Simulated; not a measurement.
# F6TiRb2K, PBE: a self-consistent calculation at fixed positions

Program: an electronic-structure code (development build), plane waves with its own PAW datasets. The cell is disordered. It was generated, and needn't be a real material.

## Input

Lengths are in Å, energies in eV and positions fractional. Keys for the starting density, mixing and convergence are left out.

```yaml
crystal:
  lattice:
    - [5.333846, 0.25157, -0.386976]
    - [0.011503, 5.476476, -0.521095]
    - [0.905659, -1.113051, 6.18956]
  atoms:
    - { symbol: F, position: [0.647229, 0.551068, 0.322464] }
    - { symbol: F, position: [0.928286, 0.579379, 0.22286] }
    - { symbol: F, position: [0.372683, 0.660861, 0.107815] }
    - { symbol: F, position: [0.247652, 0.659425, 0.87817] }
    - { symbol: F, position: [0.681143, 0.811687, 0.243603] }
    - { symbol: F, position: [0.369558, 0.781051, 0.553015] }
    - { symbol: Ti, position: [0.856206, 0.154627, 0.180762] }
    - { symbol: Rb, position: [0.32083, 0.293075, 0.470537] }
    - { symbol: Rb, position: [0.780947, 0.55355, 0.833068] }
    - { symbol: K, position: [0.381834, 0.095885, 0.919686] }
kpoints:
  mp_grid: { grid: [4, 4, 3], shift: [0.0, 0.5, 0.5] }
magnetization:
  spin_polarized: false
scf:
  occupations: { method: fermi_dirac }
  lower_state_search: "off"
hamiltonian:
  pseudopotentials: { kind: paw }
  xc: pbe
basis:
  ecutwfc: 420
```

## Result

- Free energy: -15410.5810 eV per cell, -1541.0581 eV per atom (its zero depends on the PAW datasets)
- Energy extrapolated to zero smearing: -15410.3730 eV per cell
- Valence electrons: 81
- k-points at the start of the run: 24
- Spin: not polarised

Electrons near each atom are the smooth valence density's integral over a sphere (radii in Å: F 0.96, Ti 1.40, Rb 1.40, K 1.40). The spheres may overlap, only waves up to 11 Å⁻¹ are summed, and the values aren't ionic charges.

| Atom | Electrons |
|---|---|
| F 1 | 6.70 |
| F 2 | 6.70 |
| F 3 | 6.61 |
| F 4 | 6.66 |
| F 5 | 6.71 |
| F 6 | 6.64 |
| Ti 7 | 10.54 |
| Rb 8 | 7.52 |
| Rb 9 | 7.52 |
| K 10 | 7.91 |

Long-wave Fourier components of the smooth valence density, as the integral over the cell of the density times exp(-iG·r), in electrons:

| h k l | d, Å | Re | Im |
|---|---|---|---|
| 0 0 1 | 6.104 | 9.42 | -17.3 |
| 1 0 0 | 5.328 | -10.6 | 1.20 |
| 0 1 0 | 5.287 | -11.8 | 12.6 |
| 0 1 -1 | 4.671 | 1.11 | 0.35 |
| 1 0 1 | 4.186 | 22.7 | -1.81 |
| 1 1 0 | 3.903 | 0.12 | -11.1 |
| 1 0 -1 | 3.861 | -13.6 | 5.72 |
| 1 -1 0 | 3.619 | -4.46 | 4.55 |
| 0 1 1 | 3.549 | 1.43 | 3.78 |
| 1 1 -1 | 3.520 | 5.46 | 2.84 |
| 1 -1 1 | 3.505 | 1.83 | -6.39 |
| 1 1 1 | 3.097 | 1.01 | 2.36 |
| 0 0 2 | 3.052 | -8.30 | 2.70 |
| 0 1 -2 | 3.021 | 4.87 | 1.56 |

This state isn't known to be the ground state.
